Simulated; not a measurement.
# Te4Sb2Ag2, revPBE: a self-consistent calculation at fixed positions

Program: an electronic-structure code (development build), plane waves with its own PAW datasets. The cell is a known structure type with other elements put in, at an estimated volume, with no exact symmetry. It was generated, and needn't be a real material.

## Input

Lengths are in Å, energies in eV and positions fractional. Keys for the starting density, mixing and convergence are left out.

```yaml
crystal:
  lattice:
    - [4.37725743, -0.04416306, -6.08682216]
    - [0.00101474, 4.36887082, 0.03194512]
    - [4.40979114, 0.04619253, 6.10982718]
  atoms:
    - { symbol: Te, position: [0.001412, 0.996377, 0.007396] }
    - { symbol: Te, position: [0.503202, 0.996588, 0.498767] }
    - { symbol: Te, position: [0.998262, 0.504144, 0.496102] }
    - { symbol: Te, position: [0.49845, 0.502308, 0.002717] }
    - { symbol: Sb, position: [0.245756, 0.008641, 0.751024] }
    - { symbol: Sb, position: [0.754881, 0.991109, 0.255856] }
    - { symbol: Ag, position: [0.247023, 0.500065, 0.251027] }
    - { symbol: Ag, position: [0.753657, 0.490453, 0.754478] }
kpoints:
  mp_grid: { grid: [3, 4, 3], shift: [0.5, 0.5, 0.0] }
magnetization:
  spin_polarized: false
scf:
  occupations: { method: fermi_dirac, width: 0.0135 }
  lower_state_search: "off"
hamiltonian:
  pseudopotentials: { kind: paw }
  xc: revpbe
basis:
  ecutwfc: 420
```

## Result

- Free energy: -56119.1103 eV per cell, -7014.8888 eV per atom (its zero depends on the PAW datasets)
- Energy extrapolated to zero smearing: -56119.1075 eV per cell
- Valence electrons: 132
- k-points at the start of the run: 18
- Spin: not polarised

Electrons near each atom are the smooth valence density's integral over a sphere (radii in Å: Te 1.40, Sb 1.40, Ag 1.40). The spheres may overlap, only waves up to 11 Å⁻¹ are summed, and the values aren't ionic charges.

| Atom | Electrons |
|---|---|
| Te 1 | 14.03 |
| Te 2 | 14.01 |
| Te 3 | 14.05 |
| Te 4 | 14.03 |
| Sb 5 | 12.91 |
| Sb 6 | 12.94 |
| Ag 7 | 17.89 |
| Ag 8 | 17.87 |

Long-wave Fourier components of the smooth valence density, as the integral over the cell of the density times exp(-iG·r), in electrons:

| h k l | d, Å | Re | Im |
|---|---|---|---|
| 0 0 1 | 7.147 | -0.03 | -1.36 |
| 1 0 0 | 7.111 | 1.48 | 0.17 |
| 1 0 -1 | 6.098 | 8.56 | -0.03 |
| 1 0 1 | 4.394 | -8.40 | -1.09 |
| 0 1 0 | 4.369 | -8.44 | 0.12 |
| 0 1 1 | 3.742 | 1.38 | -0.27 |
| 1 -1 0 | 3.736 | 0.25 | 0.02 |
| 0 1 -1 | 3.713 | -2.65 | -0.06 |
| 1 1 0 | 3.709 | -0.27 | 0.27 |
| 1 0 -2 | 3.697 | 0.03 | 0.42 |
| 2 0 -1 | 3.682 | 0.03 | 1.26 |
| 1 -1 -1 | 3.576 | -5.23 | 0.24 |
| 0 0 2 | 3.574 | -5.29 | 1.17 |
| 2 0 0 | 3.556 | -5.24 | 0.01 |

This state isn't known to be the ground state.
